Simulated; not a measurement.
# AuAl2, PBE: a self-consistent calculation at fixed positions

Program: an electronic-structure code (development build), plane waves with its own PAW datasets. The cell is strained, with displaced atoms. It was generated, and needn't be a real material.

## Input

Lengths are in Å, energies in eV and positions fractional. Keys for the starting density, mixing and convergence are left out.

```yaml
crystal:
  lattice:
    - [0.116671, 2.950253, 3.092539]
    - [2.940305, 0.209633, 2.999577]
    - [3.125105, 3.042092, 0.024832]
  atoms:
    - { symbol: Au, position: [0.981177, 0.008118, 0.0199] }
    - { symbol: Al, position: [0.237853, 0.230459, 0.250781] }
    - { symbol: Al, position: [0.732726, 0.744914, 0.742679] }
kpoints:
  mp_grid: { grid: [5, 6, 5], shift: [0.0, 0.5, 0.5] }
magnetization:
  spin_polarized: false
scf:
  occupations: { method: fermi_dirac }
  lower_state_search: "off"
hamiltonian:
  pseudopotentials: { kind: paw }
  xc: pbe
basis:
  ecutwfc: 420
```

## Result

- Free energy: -14225.2734 eV per cell, -4741.7578 eV per atom (its zero depends on the PAW datasets)
- Energy extrapolated to zero smearing: -14225.2536 eV per cell
- Valence electrons: 25
- k-points at the start of the run: 75
- Spin: not polarised

Electrons near each atom are the smooth valence density's integral over a sphere (radii in Å: Au 1.40, Al 1.40). The spheres may overlap, only waves up to 11 Å⁻¹ are summed, and the values aren't ionic charges.

| Atom | Electrons |
|---|---|
| Au 1 | 18.31 |
| Al 2 | 2.30 |
| Al 3 | 2.36 |

Long-wave Fourier components of the smooth valence density, as its integral over the cell times exp(-iG·r), in electrons:

| h k l | d, Å | Re | Im |
|---|---|---|---|
| 1 1 1 | 3.560 | 13.3 | -0.79 |
| 0 0 1 | 3.518 | 13.1 | -1.66 |
| 1 0 0 | 3.369 | 12.7 | 1.52 |
| 0 1 0 | 3.231 | 12.4 | -0.65 |
| 1 1 0 | 3.031 | 10.7 | 0.61 |
| 0 1 1 | 2.962 | 10.4 | -2.14 |
| 1 0 1 | 2.878 | 10.4 | -0.17 |
| 1 1 2 | 2.180 | 7.67 | -1.46 |
| 1 0 -1 | 2.146 | 7.37 | 1.85 |
| 2 1 1 | 2.132 | 7.49 | 0.42 |
| 1 2 1 | 2.091 | 7.21 | -0.85 |
| 0 1 -1 | 2.045 | 6.93 | 0.52 |
| 1 -1 0 | 1.965 | 6.33 | 1.12 |
| 0 1 2 | 1.845 | 5.66 | -1.79 |

This state isn't known to be the ground state.
